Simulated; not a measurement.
# Ti2Li2O4, PBE +U: a self-consistent calculation at fixed positions

Program: an electronic-structure code (development build), plane waves with its own PAW datasets. The cell is a known structure type with other elements put in, at an estimated volume. It was generated, and needn't be a real material.

## Input

Lengths are in Å, energies in eV and positions fractional. Keys for the starting density, mixing and convergence are left out.

```yaml
crystal:
  lattice:
    - [1.41472966, 2.45038313, 0.0]
    - [-1.41472966, 2.45038313, 0.0]
    - [0.0, -3.26717085, 10.30699807]
  symmetry: { detect: false, time_reversal: true }
  atoms:
    - { symbol: Ti, position: [0.5, 0.5, 0.25], spin: 1.0 }
    - { symbol: Ti, position: [0.5, 0.5, 0.75], spin: 1.0 }
    - { symbol: Li, position: [0.0, 0.0, 0.0] }
    - { symbol: Li, position: [0.0, 0.0, 0.5] }
    - { symbol: O, position: [0.235, 0.235, 0.3525] }
    - { symbol: O, position: [0.235, 0.235, 0.8525] }
    - { symbol: O, position: [0.765, 0.765, 0.1475] }
    - { symbol: O, position: [0.765, 0.765, 0.6475] }
kpoints:
  mp_grid: { grid: [7, 7, 2], shift: [0.5, 0.5, 0.0] }
magnetization:
  spin_polarized: true
scf:
  occupations: { method: fermi_dirac }
  lower_state_search: standard
hamiltonian:
  pseudopotentials: { kind: paw }
  xc: pbe
  hubbard:
    projectors: all-electron-ortho-atomic
    sites: [{ species: Ti, l: d, u_eff: 4.92 }]
basis:
  ecutwfc: 420
```

## Result

- Free energy: -7680.1081 eV per cell, -960.0135 eV per atom (its zero depends on the PAW datasets)
- Energy extrapolated to zero smearing: -7680.1081 eV per cell
- Valence electrons: 54
- k-points at the start of the run: 50
- Spin: collinear
- Total spin moment of the cell: about 0.0 μB

Electrons near each atom are the smooth valence density's integral over a sphere (radii in Å: Ti 1.40, Li 1.40, O 0.95). The spheres may overlap, only waves up to 11 Å⁻¹ are summed, and the values aren't ionic charges. The spin moments are the program's own, from other spheres that don't overlap.

| Atom | Electrons | Spin moment, μB |
|---|---|---|
| Ti 1 | 12.43 | -0.66 |
| Ti 2 | 12.43 | 0.66 |
| Li 3 | 2.99 | 0.00 |
| Li 4 | 2.99 | 0.00 |
| O 5 | 5.89 | -0.02 |
| O 6 | 5.89 | 0.02 |
| O 7 | 5.89 | -0.02 |
| O 8 | 5.89 | 0.02 |

Long-wave Fourier components of the smooth valence density, as its integral over the cell times exp(-iG·r), in electrons:

| h k l | d, Å | Re | Im |
|---|---|---|---|
| 0 0 2 | 5.154 | -20.9 | 0.00 |
| 0 0 4 | 2.577 | 2.49 | 0.00 |
| 1 0 -1 | 2.443 | 0.00 | 0.11 |
| 1 1 -1 | 2.443 | 0.00 | 0.11 |
| 0 1 0 | 2.420 | -7.28 | 0.00 |
| 1 0 0 | 2.420 | -7.20 | 0.00 |
| 1 1 -2 | 2.420 | -7.20 | 0.00 |
| 1 1 0 | 2.336 | 0.22 | 0.00 |
| 0 1 -2 | 2.336 | 0.36 | 0.00 |
| 1 0 -2 | 2.336 | 0.22 | 0.00 |
| 1 0 1 | 2.278 | 0.00 | -0.04 |
| 1 1 -3 | 2.278 | 0.00 | -0.04 |
| 1 1 1 | 2.143 | 0.00 | -0.17 |
| 1 0 -3 | 2.143 | 0.00 | -0.17 |

This state isn't known to be the ground state.
